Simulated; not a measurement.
# Br8Pa2, PBE: a self-consistent calculation at fixed positions

Program: an electronic-structure code (development build), plane waves with its own PAW datasets. The cell is strained, with displaced atoms. It was generated, and needn't be a real material.

## Input

Lengths are in Å, energies in eV and positions fractional. Keys for the starting density, mixing and convergence are left out.

```yaml
crystal:
  lattice:
    - [-4.34767, 4.583019, 4.052565]
    - [4.391509, -4.693987, 4.22424]
    - [4.198801, 4.545118, -4.175624]
  atoms:
    - { symbol: Br, position: [0.396401, 0.79167, 0.547857] }
    - { symbol: Br, position: [0.806948, 0.740966, 0.44526] }
    - { symbol: Br, position: [0.746002, 0.777607, 0.913788] }
    - { symbol: Br, position: [0.79197, 0.369095, 0.070153] }
    - { symbol: Br, position: [0.622557, 0.187557, 0.455289] }
    - { symbol: Br, position: [0.223765, 0.645436, 0.961148] }
    - { symbol: Br, position: [0.2327, 0.177756, 0.043095] }
    - { symbol: Br, position: [0.204807, 0.234478, 0.572878] }
    - { symbol: Pa, position: [0.128712, 0.87471, 0.255495] }
    - { symbol: Pa, position: [0.876445, 0.124851, 0.751479] }
kpoints:
  mp_grid: { grid: [3, 3, 3], shift: [0.0, 0.5, 0.5] }
magnetization:
  spin_polarized: false
scf:
  occupations: { method: fermi_dirac }
  lower_state_search: "off"
hamiltonian:
  pseudopotentials: { kind: paw }
  xc: pbe
basis:
  ecutwfc: 420
```

## Result

- Free energy: -49574.8518 eV per cell, -4957.4852 eV per atom (its zero depends on the PAW datasets)
- Energy extrapolated to zero smearing: -49574.5528 eV per cell
- Valence electrons: 82
- k-points at the start of the run: 14
- Spin: not polarised

Electrons near each atom are the smooth valence density's integral over a sphere (radii in Å: Br 1.40, Pa 1.40). The spheres may overlap, only waves up to 11 Å⁻¹ are summed, and the values aren't ionic charges.

| Atom | Electrons |
|---|---|
| Br 1 | 6.10 |
| Br 2 | 6.14 |
| Br 3 | 6.08 |
| Br 4 | 6.10 |
| Br 5 | 6.12 |
| Br 6 | 6.12 |
| Br 7 | 6.13 |
| Br 8 | 6.19 |
| Pa 9 | 9.65 |
| Pa 10 | 9.64 |

Long-wave Fourier components of the smooth valence density, as its integral over the cell times exp(-iG·r), in electrons:

| h k l | d, Å | Re | Im |
|---|---|---|---|
| 1 -1 0 | 6.359 | 1.81 | -0.78 |
| 0 1 -1 | 6.211 | -15.5 | -1.20 |
| 0 0 1 | 6.151 | -0.54 | 1.08 |
| 1 0 0 | 6.049 | 11.4 | 0.12 |
| 0 1 0 | 5.989 | 13.6 | 1.17 |
| 1 0 -1 | 5.928 | 15.5 | -0.76 |
| 1 -1 1 | 4.561 | -20.4 | 2.79 |
| 1 -1 -1 | 4.293 | 19.3 | -3.00 |
| 1 1 -1 | 4.137 | 1.89 | 0.10 |
| 1 -2 1 | 3.705 | -1.05 | 0.53 |
| 2 -1 0 | 3.622 | 3.26 | -1.86 |
| 0 1 -2 | 3.608 | 1.67 | -0.42 |
| 1 -2 0 | 3.583 | 1.88 | -0.32 |
| 1 0 1 | 3.556 | -0.06 | -1.28 |

This state isn't known to be the ground state.
